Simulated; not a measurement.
# F6MnHf, PBE with spin-orbit coupling: a self-consistent calculation at fixed positions

Program: an electronic-structure code (development build), plane waves with its own PAW datasets. The cell is a known structure type with other elements put in, at an estimated volume. It was generated, and needn't be a real material.

## Input

Lengths are in Å, energies in eV and positions fractional. Keys for the starting density, mixing and convergence are left out.

```yaml
crystal:
  lattice:
    - [0.0, 3.9905, 3.9905]
    - [3.9905, 0.0, 3.9905]
    - [3.9905, 3.9905, 0.0]
  atoms:
    - { symbol: F, position: [0.24491, 0.24491, 0.75509] }
    - { symbol: F, position: [0.75509, 0.75509, 0.24491] }
    - { symbol: F, position: [0.75509, 0.24491, 0.24491] }
    - { symbol: F, position: [0.24491, 0.75509, 0.75509] }
    - { symbol: F, position: [0.24491, 0.75509, 0.24491] }
    - { symbol: F, position: [0.75509, 0.24491, 0.75509] }
    - { symbol: Mn, position: [0.5, 0.5, 0.5], spin: 4.5, spin_axis: [0.70477, 0.43059, -0.56382] }
    - { symbol: Hf, position: [0.0, 0.0, 0.0] }
kpoints:
  mp_grid: { grid: [4, 4, 4], shift: [0.0, 0.0, 0.0] }
magnetization:
  noncollinear: true
  spin_orbit: true
scf:
  occupations: { method: fermi_dirac }
hamiltonian:
  pseudopotentials: { kind: paw_fr }
  xc: pbe
basis:
  ecutwfc: 420
```

## Result

- Free energy: -24498.0951 eV per cell, -3062.2619 eV per atom (its zero depends on the PAW datasets)
- Energy extrapolated to zero smearing: -24498.0951 eV per cell
- Valence electrons: 83
- k-points at the start of the run: 36
- Spin: spinor wavefunctions
- Total spin moment of the cell: about (3.5, 2.1, -2.8) μB

Electrons near each atom are the smooth valence density's integral over a sphere (radii in Å: F 0.96, Mn 1.40, Hf 1.40). The spheres may overlap, only waves up to 11 Å⁻¹ are summed, and the values aren't ionic charges. The spin moments are the program's own, under a smooth weight round each atom that overlaps its neighbours', so an atom can show some of a neighbour's spin and they needn't add up to the total.

| Atom | Electrons | Spin moment (x, y, z), μB |
|---|---|---|
| F 1 | 6.79 | 0.14, 0.09, -0.11 |
| F 2 | 6.79 | 0.14, 0.09, -0.11 |
| F 3 | 6.79 | 0.14, 0.09, -0.11 |
| F 4 | 6.79 | 0.14, 0.09, -0.11 |
| F 5 | 6.79 | 0.14, 0.09, -0.11 |
| F 6 | 6.79 | 0.14, 0.09, -0.11 |
| Mn 7 | 14.44 | 3.02, 1.84, -2.42 |
| Hf 8 | 24.87 | 0.03, 0.02, -0.03 |

Long-wave Fourier components of the smooth valence density, as its integral over the cell times exp(-iG·r), in electrons:

| h k l | d, Å | Re | Im |
|---|---|---|---|
| 0 0 1 | 4.608 | 10.0 | 0.00 |
| 0 1 0 | 4.608 | 10.0 | 0.00 |
| 1 0 0 | 4.608 | 10.0 | 0.00 |
| 1 1 1 | 4.608 | 10.0 | 0.00 |
| 0 1 1 | 3.990 | 44.1 | 0.00 |
| 1 0 1 | 3.990 | 44.1 | 0.00 |
| 1 1 0 | 3.990 | 44.1 | 0.00 |
| 1 2 1 | 2.822 | 16.0 | 0.00 |
| 2 1 1 | 2.822 | 16.0 | 0.00 |
| 0 1 -1 | 2.822 | 16.0 | 0.00 |
| 1 0 -1 | 2.822 | 16.0 | 0.00 |
| 1 1 2 | 2.822 | 16.0 | 0.00 |
| 1 -1 0 | 2.822 | 16.0 | 0.00 |
| 1 2 2 | 2.406 | 5.47 | 0.00 |

This state isn't known to be the ground state.
